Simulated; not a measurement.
# S3N3Ge, PBE: a self-consistent calculation at fixed positions

Program: an electronic-structure code (development build), plane waves with its own PAW datasets. The cell is a known structure type with other elements put in, at an estimated volume. It was generated, and needn't be a real material.

## Input

Lengths are in Å, energies in eV and positions fractional. Keys for the starting density, mixing and convergence are left out.

```yaml
crystal:
  lattice:
    - [3.425751, 0.0, 0.0]
    - [0.0, 3.470382, 0.0]
    - [0.0, 0.0, 8.528107]
  atoms:
    - { symbol: S, position: [0.0, 0.0, 0.0] }
    - { symbol: S, position: [0.5, 0.5, 0.267] }
    - { symbol: S, position: [0.5, 0.5, 0.733] }
    - { symbol: "N", position: [0.5, 0.5, 0.0] }
    - { symbol: "N", position: [0.0, 0.0, 0.3263] }
    - { symbol: "N", position: [0.0, 0.0, 0.6737] }
    - { symbol: Ge, position: [0.0, 0.0, 0.5] }
kpoints:
  mp_grid: { grid: [5, 5, 2], shift: [0.0, 0.5, 0.5] }
magnetization:
  spin_polarized: false
scf:
  occupations: { method: fermi_dirac }
  lower_state_search: "off"
hamiltonian:
  pseudopotentials: { kind: paw }
  xc: pbe
basis:
  ecutwfc: 420
```

## Result

- Free energy: -8135.6894 eV per cell, -1162.2413 eV per atom (its zero depends on the PAW datasets)
- Energy extrapolated to zero smearing: -8135.5850 eV per cell
- Valence electrons: 47
- k-points at the start of the run: 9
- Spin: not polarised

Electrons near each atom are the smooth valence density's integral over a sphere (radii in Å: S 1.32, N 1.02, Ge 1.40). The spheres may overlap, only waves up to 11 Å⁻¹ are summed, and the values aren't ionic charges.

| Atom | Electrons |
|---|---|
| S 1 | 4.85 |
| S 2 | 4.88 |
| S 3 | 4.88 |
| N 4 | 4.28 |
| N 5 | 5.09 |
| N 6 | 5.09 |
| Ge 7 | 15.48 |

Long-wave Fourier components of the smooth valence density, as its integral over the cell times exp(-iG·r), in electrons:

| h k l | d, Å | Re | Im |
|---|---|---|---|
| 0 0 1 | 8.528 | -8.51 | 0.00 |
| 0 0 2 | 4.264 | 6.70 | 0.00 |
| 0 1 0 | 3.470 | 11.2 | 0.00 |
| 1 0 0 | 3.426 | 11.1 | 0.00 |
| 0 1 1 | 3.214 | -13.1 | 0.00 |
| 0 1 -1 | 3.214 | -13.1 | 0.00 |
| 1 0 1 | 3.179 | -13.1 | 0.00 |
| 1 0 -1 | 3.179 | -13.1 | 0.00 |
| 0 0 3 | 2.843 | 3.97 | 0.00 |
| 0 1 2 | 2.692 | 8.47 | 0.00 |
| 0 1 -2 | 2.692 | 8.47 | 0.00 |
| 1 0 2 | 2.671 | 8.35 | 0.00 |
| 1 0 -2 | 2.671 | 8.35 | 0.00 |
| 1 1 0 | 2.438 | 21.5 | 0.00 |

This state isn't known to be the ground state.
